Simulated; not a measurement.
# Cd2H4O4, r2SCAN: a self-consistent calculation at fixed positions

Program: an electronic-structure code (development build), plane waves with its own PAW datasets. The cell comes from a database entry, at a slightly scaled volume.

## Input

Lengths are in Å, energies in eV and positions fractional. Keys for the starting density, mixing and convergence are left out.

```yaml
crystal:
  lattice:
    - [-0.091522, 0.0, 3.448847]
    - [5.740645, 0.0, 0.0]
    - [2.824562, 5.180669, 1.724423]
  atoms:
    - { symbol: Cd, position: [0.84746, 0.84746, 0.30508] }
    - { symbol: Cd, position: [0.15254, 0.15254, 0.69492] }
    - { symbol: H, position: [0.162532, 0.675914, 0.67609] }
    - { symbol: H, position: [0.838622, 0.352004, 0.32391] }
    - { symbol: H, position: [0.832, 0.5, 0.0] }
    - { symbol: O, position: [0.489, 0.115, 0.0] }
    - { symbol: O, position: [0.2154, 0.5994, 0.5592] }
    - { symbol: O, position: [0.7746, 0.1586, 0.4408] }
    - { symbol: H, position: [0.25, 0.666, 0.0] }
    - { symbol: O, position: [0.942, 0.687, 0.0] }
kpoints:
  mp_grid: { grid: [6, 4, 4], shift: [0.0, 0.5, 0.5] }
magnetization:
  spin_polarized: false
scf:
  occupations: { method: fermi_dirac }
  lower_state_search: "off"
hamiltonian:
  pseudopotentials: { kind: paw }
  xc: r2scan
basis:
  ecutwfc: 500
```

## Result

- Free energy: -18872.7824 eV per cell, -1887.2782 eV per atom (its zero depends on the PAW datasets)
- Energy extrapolated to zero smearing: -18872.7805 eV per cell
- Valence electrons: 68
- k-points at the start of the run: 48
- Spin: not polarised

Electrons near each atom are the smooth valence density's integral over a sphere (radii in Å: Cd 1.40, H 0.66, O 0.95). The spheres may overlap, only waves up to 11 Å⁻¹ are summed, and the values aren't ionic charges.

| Atom | Electrons |
|---|---|
| Cd 1 | 18.65 |
| Cd 2 | 18.65 |
| H 3 | 1.03 |
| H 4 | 1.03 |
| H 5 | 0.70 |
| O 6 | 5.52 |
| O 7 | 5.83 |
| O 8 | 5.83 |
| H 9 | 0.81 |
| O 10 | 5.82 |

Long-wave Fourier components of the smooth valence density, as its integral over the cell times exp(-iG·r), in electrons:

| h k l | d, Å | Re | Im |
|---|---|---|---|
| 0 0 1 | 5.181 | -10.1 | 0.00 |
| 0 1 0 | 5.020 | 18.4 | 0.45 |
| 0 1 1 | 5.020 | 18.4 | 0.45 |
| 1 0 0 | 3.272 | 18.5 | 1.32 |
| 1 0 1 | 3.272 | 18.5 | 1.32 |
| 1 -1 0 | 2.991 | 15.1 | -2.01 |
| 0 1 2 | 2.959 | -20.4 | 4.76 |
| 0 1 -1 | 2.959 | -20.4 | 4.76 |
| 1 1 1 | 2.922 | 12.7 | -0.40 |
| 0 2 1 | 2.869 | 25.3 | 0.99 |
| 1 -1 1 | 2.591 | -5.72 | -12.0 |
| 1 -1 -1 | 2.591 | -5.72 | -12.0 |
| 0 0 2 | 2.590 | -4.40 | 0.00 |
| 1 1 0 | 2.545 | -8.25 | 10.4 |

This state isn't known to be the ground state.
